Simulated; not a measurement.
# HfS5, PBE: a self-consistent calculation at fixed positions

Program: an electronic-structure code (development build), plane waves with its own PAW datasets. The cell is a known structure type with other elements put in, then strained and with its atoms displaced. It was generated, and needn't be a real material.

## Input

Lengths are in Å, energies in eV and positions fractional. Keys for the starting density, mixing and convergence are left out.

```yaml
crystal:
  lattice:
    - [0.041716, 0.016588, 5.221578]
    - [3.854555, -3.756481, 2.629109]
    - [3.820825, 3.764467, -2.568281]
  atoms:
    - { symbol: Hf, position: [0.99762, 0.976088, 0.983483] }
    - { symbol: S, position: [0.092507, 0.187897, 0.400665] }
    - { symbol: S, position: [0.276935, 0.605992, 0.154289] }
    - { symbol: S, position: [0.867292, 0.838499, 0.562336] }
    - { symbol: S, position: [0.717139, 0.384502, 0.82847] }
    - { symbol: S, position: [0.489992, 0.031452, 0.009017] }
kpoints:
  mp_grid: { grid: [4, 4, 4], shift: [0.5, 0.0, 0.5] }
magnetization:
  spin_polarized: false
scf:
  occupations: { method: fermi_dirac, width: 0.1215 }
  lower_state_search: "off"
hamiltonian:
  pseudopotentials: { kind: paw }
  xc: pbe
basis:
  ecutwfc: 420
```

## Result

- Free energy: -20229.1831 eV per cell, -3371.5305 eV per atom (its zero depends on the PAW datasets)
- Energy extrapolated to zero smearing: -20228.9710 eV per cell
- Valence electrons: 56
- k-points at the start of the run: 32
- Spin: not polarised

Electrons near each atom are the smooth valence density's integral over a sphere (radii in Å: Hf 1.40, S 1.32). The spheres may overlap, only waves up to 11 Å⁻¹ are summed, and the values aren't ionic charges.

| Atom | Electrons |
|---|---|
| Hf 1 | 24.43 |
| S 2 | 4.92 |
| S 3 | 5.25 |
| S 4 | 5.01 |
| S 5 | 5.05 |
| S 6 | 5.05 |

Long-wave Fourier components of the smooth valence density, as its integral over the cell times exp(-iG·r), in electrons:

| h k l | d, Å | Re | Im |
|---|---|---|---|
| 0 0 1 | 5.383 | 23.7 | 1.38 |
| 0 1 0 | 5.372 | 23.7 | 1.94 |
| 1 1 0 | 4.349 | 21.1 | 4.24 |
| 1 0 0 | 4.305 | 21.4 | 0.77 |
| 1 0 -1 | 4.285 | 20.0 | -2.57 |
| 1 1 -1 | 4.279 | 21.1 | 1.24 |
| 0 1 1 | 3.837 | 17.8 | 4.01 |
| 0 1 -1 | 3.769 | 16.7 | 0.52 |
| 1 1 1 | 2.885 | 17.2 | 5.22 |
| 1 2 0 | 2.874 | 4.65 | 5.83 |
| 1 0 1 | 2.857 | 5.68 | 0.58 |
| 1 -1 -1 | 2.844 | 5.01 | -4.80 |
| 1 0 -2 | 2.840 | 17.9 | -3.92 |
| 1 2 -1 | 2.839 | 16.0 | 3.38 |

This state isn't known to be the ground state.
